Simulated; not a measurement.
# Pb2Nb6, LDA: a self-consistent calculation at fixed positions

Program: an electronic-structure code (development build), plane waves with its own PAW datasets. The cell matches entry 1538631 of the Crystallography Open Database, at 0.975 times its volume per atom.

## Input

Lengths are in Å, energies in eV and positions fractional. Keys for the starting density, mixing and convergence are left out.

```yaml
crystal:
  lattice:
    - [5.28767306, 0.0, 0.0]
    - [0.0, 5.28767306, 0.0]
    - [0.0, 0.0, 5.28767306]
  atoms:
    - { symbol: Pb, position: [0.0, 0.0, 0.0] }
    - { symbol: Pb, position: [0.5, 0.5, 0.5] }
    - { symbol: Nb, position: [0.25, 0.0, 0.5], spin: 1, spin_axis: [0.28863, -0.95391, -0.0822] }
    - { symbol: Nb, position: [0.5, 0.75, 0.0], spin: 1, spin_axis: [-0.40413, -0.44378, 0.79983] }
    - { symbol: Nb, position: [0.75, 0.0, 0.5], spin: 1, spin_axis: [0.00941, -0.28759, -0.95771] }
    - { symbol: Nb, position: [0.5, 0.25, 0.0], spin: 1, spin_axis: [0.44536, 0.31331, -0.83874] }
    - { symbol: Nb, position: [0.0, 0.5, 0.75], spin: 1, spin_axis: [0.0239, 0.95303, 0.30194] }
    - { symbol: Nb, position: [0.0, 0.5, 0.25], spin: 1, spin_axis: [0.5838, -0.8038, 0.11436] }
kpoints:
  mp_grid: { grid: [4, 4, 4], shift: [0.0, 0.0, 0.0] }
magnetization:
  noncollinear: true
  spin_orbit: false
scf:
  occupations: { method: cold, width: 0.1919 }
hamiltonian:
  pseudopotentials: { kind: paw }
  xc: lda
basis:
  ecutwfc: 420
```

## Result

- Free energy: -49859.8743 eV per cell, -6232.4843 eV per atom (its zero depends on the PAW datasets)
- Energy extrapolated to zero smearing: -49859.8738 eV per cell
- Valence electrons: 106
- k-points at the start of the run: 64
- Spin: spinor wavefunctions, with every site's spin moment under 0.01 μB

Electrons near each atom are the smooth valence density's integral over a sphere (radii in Å: Pb 1.40, Nb 1.40). The spheres may overlap, only waves up to 11 Å⁻¹ are summed, and the values aren't ionic charges.

| Atom | Electrons |
|---|---|
| Pb 1 | 12.48 |
| Pb 2 | 12.48 |
| Nb 3 | 11.48 |
| Nb 4 | 11.48 |
| Nb 5 | 11.48 |
| Nb 6 | 11.48 |
| Nb 7 | 11.48 |
| Nb 8 | 11.48 |

Long-wave Fourier components of the smooth valence density, as its integral over the cell times exp(-iG·r), in electrons:

| h k l | d, Å | Re | Im |
|---|---|---|---|
| 0 1 1 | 3.739 | 1.44 | 0.00 |
| 0 1 -1 | 3.739 | 1.44 | 0.00 |
| 1 0 1 | 3.739 | 1.44 | 0.00 |
| 1 0 -1 | 3.739 | 1.44 | 0.00 |
| 1 1 0 | 3.739 | 1.44 | 0.00 |
| 1 -1 0 | 3.739 | 1.44 | 0.00 |
| 0 0 2 | 2.644 | 24.6 | 0.00 |
| 0 2 0 | 2.644 | 24.6 | 0.00 |
| 2 0 0 | 2.644 | 24.6 | 0.00 |
| 0 1 2 | 2.365 | 19.6 | 0.00 |
| 0 1 -2 | 2.365 | 19.6 | 0.00 |
| 0 2 1 | 2.365 | -19.6 | 0.00 |
| 0 2 -1 | 2.365 | -19.6 | 0.00 |
| 1 0 2 | 2.365 | -19.6 | 0.00 |

This state isn't known to be the ground state.
